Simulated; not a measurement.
# NiB2S4, HSE06: a self-consistent calculation at fixed positions

Program: an electronic-structure code (development build), plane waves with its own PAW datasets. The cell is a known structure type with other elements put in, at an estimated volume. It was generated, and needn't be a real material.

## Input

Lengths are in Å, energies in eV and positions fractional. Keys for the starting density, mixing and convergence are left out.

```yaml
crystal:
  lattice:
    - [0.0, 3.306355, 0.0]
    - [5.742616, 0.0, 0.0]
    - [-2.77263, 1.653177, -5.384002]
  atoms:
    - { symbol: Ni, position: [0.5, 0.5, 0.0] }
    - { symbol: B, position: [0.242, 0.7673, 0.516] }
    - { symbol: B, position: [0.758, 0.2327, 0.484] }
    - { symbol: S, position: [0.87, 0.478, 0.26] }
    - { symbol: S, position: [0.13, 0.522, 0.74] }
    - { symbol: S, position: [0.381, 0.942, 0.238] }
    - { symbol: S, position: [0.619, 0.058, 0.762] }
kpoints:
  mp_grid: { grid: [4, 2, 2], shift: [0, 0, 0] }
magnetization:
  spin_polarized: false
scf:
  occupations: { method: fermi_dirac }
hamiltonian:
  pseudopotentials: { kind: paw }
  xc: hse06
basis:
  ecutwfc: 420
```

## Result

The hybrid ran on the mesh above. Its free energy and density were then corrected to a 6×4×4 mesh, by adding the change that a PBE run showed between the two meshes.

- Free energy: -9755.7367 eV per cell, -1393.6767 eV per atom (its zero depends on the PAW datasets)
- Valence electrons: 48
- k-points at the start of the run: 12
- Spin: not polarised

Electrons near each atom are the smooth valence density's integral over a sphere (radii in Å: Ni 1.38, B 1.15, S 1.32). The spheres may overlap, only waves up to 11 Å⁻¹ are summed, and the values aren't ionic charges.

| Atom | Electrons |
|---|---|
| Ni 1 | 18.04 |
| B 2 | 2.23 |
| B 3 | 2.23 |
| S 4 | 5.31 |
| S 5 | 5.31 |
| S 6 | 5.27 |
| S 7 | 5.27 |

Long-wave Fourier components of the smooth valence density, as its integral over the cell times exp(-iG·r), in electrons:

| h k l | d, Å | Re | Im |
|---|---|---|---|
| 0 0 1 | 5.384 | 12.0 | 0.00 |
| 0 1 0 | 5.105 | -16.0 | 0.00 |
| 0 1 -1 | 5.028 | -16.9 | 0.00 |
| 1 0 0 | 3.161 | -14.1 | 0.00 |
| 1 0 1 | 3.161 | -14.1 | 0.00 |
| 0 1 1 | 3.069 | -12.4 | 0.00 |
| 0 1 -2 | 3.019 | -13.9 | 0.00 |
| 0 2 -1 | 2.871 | 11.0 | 0.00 |
| 1 1 0 | 2.865 | 10.6 | 0.00 |
| 1 -1 1 | 2.865 | 10.6 | 0.00 |
| 0 0 2 | 2.692 | 6.53 | 0.00 |
| 0 2 0 | 2.553 | 17.3 | 0.00 |
| 1 1 1 | 2.539 | 4.66 | 0.00 |
| 1 -1 0 | 2.539 | 4.66 | 0.00 |

This state isn't known to be the ground state.
